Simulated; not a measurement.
# K4B8Na2As2, a composed functional: a self-consistent calculation at fixed positions

Program: an electronic-structure code (development build), plane waves with its own PAW datasets. The cell is disordered. It was generated, and needn't be a real material.

## Input

Lengths are in Å, energies in eV and positions fractional. Keys for the starting density, mixing and convergence are left out.

```yaml
crystal:
  lattice:
    - [6.574994, 1.287621, 0.688989]
    - [-0.847256, 6.117586, 0.259234]
    - [1.240644, 0.56267, 6.498201]
  atoms:
    - { symbol: K, position: [0.262633, 0.386068, 0.852878] }
    - { symbol: K, position: [0.146898, 0.234916, 0.43996] }
    - { symbol: B, position: [0.852431, 0.036393, 0.774376] }
    - { symbol: B, position: [0.774877, 0.233599, 0.293671] }
    - { symbol: K, position: [0.515439, 0.981879, 0.135994] }
    - { symbol: K, position: [0.819233, 0.613273, 0.925033] }
    - { symbol: Na, position: [0.70467, 0.349825, 0.633996] }
    - { symbol: Na, position: [0.999088, 0.999104, 0.061328] }
    - { symbol: B, position: [0.412753, 0.596232, 0.087628] }
    - { symbol: B, position: [0.273841, 0.993358, 0.734974] }
    - { symbol: B, position: [0.099991, 0.625222, 0.560402] }
    - { symbol: B, position: [0.696355, 0.558163, 0.327544] }
    - { symbol: B, position: [0.891536, 0.884025, 0.477846] }
    - { symbol: B, position: [0.547927, 0.373987, 0.216657] }
    - { symbol: As, position: [0.581522, 0.003924, 0.533045] }
    - { symbol: As, position: [0.011367, 0.631759, 0.274259] }
kpoints:
  mp_grid: { grid: [3, 3, 3], shift: [0.0, 0.0, 0.5] }
magnetization:
  spin_polarized: false
scf:
  occupations: { method: gaussian, width: 0.0256 }
  lower_state_search: "off"
hamiltonian:
  pseudopotentials: { kind: paw }
  xc: { exchange: r2scan, correlation: pbesol }
basis:
  ecutwfc: 500
```

## Result

- Free energy: -20139.7527 eV per cell, -1258.7345 eV per atom (its zero depends on the PAW datasets)
- Energy extrapolated to zero smearing: -20139.7508 eV per cell
- Valence electrons: 108
- k-points at the start of the run: 14
- Spin: not polarised

Electrons near each atom are the smooth valence density's integral over a sphere (radii in Å: K 1.40, B 1.15, Na 1.40, As 1.40). The spheres may overlap, only waves up to 11 Å⁻¹ are summed, and the values aren't ionic charges.

| Atom | Electrons |
|---|---|
| K 1 | 7.99 |
| K 2 | 8.09 |
| B 3 | 2.32 |
| B 4 | 2.70 |
| K 5 | 8.04 |
| K 6 | 8.10 |
| Na 7 | 8.67 |
| Na 8 | 8.66 |
| B 9 | 2.40 |
| B 10 | 2.36 |
| B 11 | 2.40 |
| B 12 | 2.66 |
| B 13 | 2.60 |
| B 14 | 2.76 |
| As 15 | 14.37 |
| As 16 | 14.44 |

Long-wave Fourier components of the smooth valence density, as its integral over the cell times exp(-iG·r), in electrons:

| h k l | d, Å | Re | Im |
|---|---|---|---|
| 1 0 0 | 6.425 | 7.38 | 11.6 |
| 0 0 1 | 6.313 | -7.72 | -9.42 |
| 0 1 0 | 6.148 | 3.68 | -2.61 |
| 1 0 1 | 5.362 | 5.11 | -15.8 |
| 0 1 1 | 4.606 | 5.58 | 9.76 |
| 1 1 0 | 4.514 | -17.4 | 13.5 |
| 1 -1 0 | 4.373 | -9.65 | -6.77 |
| 1 1 1 | 4.255 | 12.6 | 1.73 |
| 0 1 -1 | 4.227 | -15.9 | 8.63 |
| 1 0 -1 | 3.957 | 8.21 | 4.02 |
| 1 -1 1 | 3.856 | 12.5 | 3.08 |
| 1 -1 -1 | 3.381 | 20.5 | -7.76 |
| 2 0 1 | 3.280 | -0.74 | -5.01 |
| 1 1 -1 | 3.277 | 2.97 | -7.47 |

This state isn't known to be the ground state.
